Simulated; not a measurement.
# LaO2H, a composed functional: a self-consistent calculation at fixed positions

Program: an electronic-structure code (development build), plane waves with its own PAW datasets. The cell is a known structure type with other elements put in, then strained and with its atoms displaced. It was generated, and needn't be a real material.

## Input

Lengths are in Å, energies in eV and positions fractional. Keys for the starting density, mixing and convergence are left out.

```yaml
crystal:
  lattice:
    - [3.443462, 0.024505, 0.008522]
    - [-1.700509, 2.879711, 0.025895]
    - [-1.701365, 1.006046, 5.257418]
  atoms:
    - { symbol: La, position: [0.023005, 0.02134, 0.007346] }
    - { symbol: O, position: [0.426885, 0.59322, 0.222804] }
    - { symbol: O, position: [0.582998, 0.384178, 0.78267] }
    - { symbol: H, position: [0.48573, 0.481904, 0.498734] }
kpoints:
  mp_grid: { grid: [4, 4, 2], shift: [0, 0, 0] }
magnetization:
  spin_polarized: false
scf:
  occupations: { method: gaussian, width: 0.1538 }
hamiltonian:
  pseudopotentials: { kind: paw }
  xc:
    exchange: hjs_pbesol
    correlation: pbesol
    exx: { coeff: 0.299, omega: 0.256 }
basis:
  ecutwfc: 420
```

## Result

The hybrid ran on the mesh above. Its free energy and density were then corrected to a 6×6×4 mesh, by adding the change that a PBEsol run showed between the two meshes.

- Free energy: -7339.3605 eV per cell, -1834.8401 eV per atom (its zero depends on the PAW datasets)
- Valence electrons: 24
- k-points at the start of the run: 20
- Spin: not polarised

Electrons near each atom are the smooth valence density's integral over a sphere (radii in Å: La 1.40, O 0.95, H 0.66). The spheres may overlap, only waves up to 11 Å⁻¹ are summed, and the values aren't ionic charges.

| Atom | Electrons |
|---|---|
| La 1 | 8.62 |
| O 2 | 5.81 |
| O 3 | 5.78 |
| H 4 | 0.46 |

Long-wave Fourier components of the smooth valence density, as the integral over the cell of the density times exp(-iG·r), in electrons:

| h k l | d, Å | Re | Im |
|---|---|---|---|
| 0 0 1 | 5.251 | 8.92 | -0.37 |
| 1 0 0 | 2.933 | -4.53 | -0.35 |
| 1 -1 -1 | 2.893 | -3.90 | 0.78 |
| 0 1 0 | 2.833 | -3.72 | -1.03 |
| 1 0 -1 | 2.771 | 6.54 | -0.35 |
| 1 -1 0 | 2.748 | 7.44 | -0.41 |
| 0 1 1 | 2.732 | 7.68 | -0.36 |
| 0 0 2 | 2.625 | -4.14 | -0.03 |
| 1 0 1 | 2.392 | -1.90 | -0.23 |
| 1 -1 -2 | 2.363 | -2.55 | 0.55 |
| 0 1 -1 | 2.308 | -2.79 | -0.66 |
| 0 1 2 | 2.152 | 8.12 | -0.23 |
| 1 0 -2 | 2.148 | 8.36 | -0.07 |
| 1 -1 1 | 2.143 | 8.13 | -0.90 |

This state isn't known to be the ground state.
